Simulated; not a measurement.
# As2Cl6, ωPBEh: a self-consistent calculation at fixed positions

Program: an electronic-structure code (development build), plane waves with its own PAW datasets. The cell is a known structure type with other elements put in, at an estimated volume. It was generated, and needn't be a real material.

## Input

Lengths are in Å, energies in eV and positions fractional. Keys for the starting density, mixing and convergence are left out.

```yaml
crystal:
  lattice:
    - [5.325524, 0.0, 0.0]
    - [-2.662762, 4.612042, 0.0]
    - [0.0, 0.0, 9.401309]
  atoms:
    - { symbol: As, position: [0.3333, 0.6667, 0.25] }
    - { symbol: As, position: [0.6666, 0.3333, 0.75] }
    - { symbol: Cl, position: [0.0, 0.0, 0.25] }
    - { symbol: Cl, position: [0.0, 0.0, 0.75] }
    - { symbol: Cl, position: [0.3333, 0.6667, 0.583] }
    - { symbol: Cl, position: [0.6666, 0.3333, 0.083] }
    - { symbol: Cl, position: [0.3333, 0.6667, 0.917] }
    - { symbol: Cl, position: [0.6667, 0.3334, 0.417] }
kpoints:
  mp_grid: { grid: [3, 3, 1], shift: [0, 0, 0] }
magnetization:
  spin_polarized: false
scf:
  occupations: { method: fermi_dirac }
hamiltonian:
  pseudopotentials: { kind: paw }
  xc: wpbeh
basis:
  ecutwfc: 420
```

## Result

The hybrid ran on the mesh above. Its free energy and density were then corrected to a 4×4×2 mesh, by adding the change that a PBE run showed between the two meshes.

- Free energy: -16195.0175 eV per cell, -2024.3772 eV per atom (its zero depends on the PAW datasets)
- Valence electrons: 72
- k-points at the start of the run: 5
- Spin: not polarised

Electrons near each atom are the smooth valence density's integral over a sphere (radii in Å: As 1.40, Cl 1.28). The spheres may overlap, only waves up to 11 Å⁻¹ are summed, and the values aren't ionic charges.

| Atom | Electrons |
|---|---|
| As 1 | 12.90 |
| As 2 | 12.90 |
| Cl 3 | 6.00 |
| Cl 4 | 6.00 |
| Cl 5 | 6.01 |
| Cl 6 | 6.01 |
| Cl 7 | 6.01 |
| Cl 8 | 6.01 |

Long-wave Fourier components of the smooth valence density, as its integral over the cell times exp(-iG·r), in electrons:

| h k l | d, Å | Re | Im |
|---|---|---|---|
| 0 0 2 | 4.701 | -23.5 | 0.00 |
| 0 1 0 | 4.612 | -11.8 | 0.00 |
| 1 0 0 | 4.612 | -11.9 | -0.01 |
| 1 -1 0 | 4.612 | -11.9 | -0.01 |
| 0 1 1 | 4.141 | 11.3 | 0.00 |
| 0 1 -1 | 4.141 | -11.3 | 0.00 |
| 1 0 1 | 4.141 | -11.3 | -0.01 |
| 1 0 -1 | 4.141 | 11.3 | 0.00 |
| 1 -1 1 | 4.141 | 11.3 | 0.00 |
| 1 -1 -1 | 4.141 | -11.3 | 0.00 |
| 0 1 2 | 3.292 | -1.49 | 0.00 |
| 0 1 -2 | 3.292 | -1.48 | 0.00 |
| 1 0 2 | 3.292 | -1.48 | 0.00 |
| 1 0 -2 | 3.292 | -1.48 | 0.00 |

This state isn't known to be the ground state.
